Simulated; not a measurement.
# CoBe11S12, r2SCAN +U: a self-consistent calculation at fixed positions

Program: an electronic-structure code (development build), plane waves with its own PAW datasets. The cell is a crystal's, with a point defect. It was generated, and needn't be a real material.

## Input

Lengths are in Å, energies in eV and positions fractional. Keys for the starting density, mixing and convergence are left out.

```yaml
crystal:
  lattice:
    - [0.0, 4.8768673, 4.8768673]
    - [4.8768673, 0.0, 4.8768673]
    - [7.31530095, 7.31530095, 0.0]
  atoms:
    - { symbol: Co, position: [0.0, 0.0, 0.0], spin: 3.0 }
    - { symbol: Be, position: [0.0, 0.0, 0.333333333] }
    - { symbol: Be, position: [0.0, 0.0, 0.666666667] }
    - { symbol: Be, position: [0.0, 0.5, 0.0] }
    - { symbol: Be, position: [0.0, 0.5, 0.333333333] }
    - { symbol: Be, position: [0.0, 0.5, 0.666666667] }
    - { symbol: Be, position: [0.5, 0.0, 0.0] }
    - { symbol: Be, position: [0.5, 0.0, 0.333333333] }
    - { symbol: Be, position: [0.5, 0.0, 0.666666667] }
    - { symbol: Be, position: [0.5, 0.5, 0.0] }
    - { symbol: Be, position: [0.5, 0.5, 0.333333333] }
    - { symbol: Be, position: [0.5, 0.5, 0.666666667] }
    - { symbol: S, position: [0.125, 0.125, 0.083333333] }
    - { symbol: S, position: [0.125, 0.125, 0.416666667] }
    - { symbol: S, position: [0.125, 0.125, 0.75] }
    - { symbol: S, position: [0.125, 0.625, 0.083333333] }
    - { symbol: S, position: [0.125, 0.625, 0.416666667] }
    - { symbol: S, position: [0.125, 0.625, 0.75] }
    - { symbol: S, position: [0.625, 0.125, 0.083333333] }
    - { symbol: S, position: [0.625, 0.125, 0.416666667] }
    - { symbol: S, position: [0.625, 0.125, 0.75] }
    - { symbol: S, position: [0.625, 0.625, 0.083333333] }
    - { symbol: S, position: [0.625, 0.625, 0.416666667] }
    - { symbol: S, position: [0.625, 0.625, 0.75] }
kpoints:
  mp_grid: { grid: [3, 3, 2], shift: [0.0, 0.0, 0.5] }
magnetization:
  spin_polarized: true
scf:
  occupations: { method: gaussian, width: 0.0366 }
hamiltonian:
  pseudopotentials: { kind: paw }
  xc: r2scan
  hubbard:
    projectors: all-electron-ortho-atomic
    sites: [{ species: Co, l: d, u_eff: 3.24 }]
basis:
  ecutwfc: 500
```

## Result

- Free energy: -17053.9987 eV per cell, -710.5833 eV per atom (its zero depends on the PAW datasets)
- Energy extrapolated to zero smearing: -17053.9987 eV per cell
- Valence electrons: 111
- k-points at the start of the run: 6
- Spin: collinear
- Total spin moment of the cell: about 3.0 μB

Electrons near each atom are the smooth valence density's integral over a sphere (radii in Å: Co 1.39, Be 1.31, S 1.32). The spheres may overlap, only waves up to 11 Å⁻¹ are summed, and the values aren't ionic charges. The spin moments are the program's own, from other spheres that don't overlap.

| Atom | Electrons | Spin moment, μB |
|---|---|---|
| Co 1 | 17.32 | 2.26 |
| Be 2 | 2.34 | 0.00 |
| Be 3 | 2.34 | 0.00 |
| Be 4 | 2.34 | 0.01 |
| Be 5 | 2.34 | 0.00 |
| Be 6 | 2.34 | 0.00 |
| Be 7 | 2.34 | 0.01 |
| Be 8 | 2.34 | 0.00 |
| Be 9 | 2.34 | 0.00 |
| Be 10 | 2.34 | 0.01 |
| Be 11 | 2.34 | 0.00 |
| Be 12 | 2.34 | 0.00 |
| S 13 | 5.72 | 0.05 |
| S 14 | 5.60 | 0.01 |
| S 15 | 5.73 | 0.04 |
| S 16 | 5.72 | 0.05 |
| S 17 | 5.60 | 0.00 |
| S 18 | 5.60 | 0.00 |
| S 19 | 5.72 | 0.05 |
| S 20 | 5.60 | 0.00 |
| S 21 | 5.60 | 0.00 |
| S 22 | 5.60 | 0.00 |
| S 23 | 5.60 | 0.00 |
| S 24 | 5.60 | 0.00 |

Eigenvalues of the Hubbard occupation matrices (spin up; spin down):

- Co 1 3d: 0.98 0.98 0.98 0.99 0.99; 0.20 0.20 0.20 0.98 0.98

Long-wave Fourier components of the smooth valence density, as its integral over the cell times exp(-iG·r), in electrons:

| h k l | d, Å | Re | Im |
|---|---|---|---|
| 0 0 1 | 8.447 | 14.5 | -0.01 |
| 1 1 1 | 5.973 | 14.1 | 0.01 |
| 0 1 0 | 5.631 | 14.0 | -0.02 |
| 0 1 1 | 5.631 | 14.0 | 0.00 |
| 1 0 0 | 5.631 | 14.0 | -0.02 |
| 1 0 1 | 5.631 | 14.0 | 0.00 |
| 1 1 0 | 4.877 | 13.7 | 0.00 |
| 1 1 2 | 4.877 | 13.7 | 0.02 |
| 0 0 2 | 4.223 | 13.3 | -0.03 |
| 0 1 2 | 4.097 | 13.2 | 0.00 |
| 0 1 -1 | 4.097 | 13.2 | -0.01 |
| 1 0 2 | 4.097 | 13.2 | 0.00 |
| 1 0 -1 | 4.097 | 13.2 | -0.01 |
| 1 1 3 | 3.449 | 12.6 | 0.00 |

This state isn't known to be the ground state.
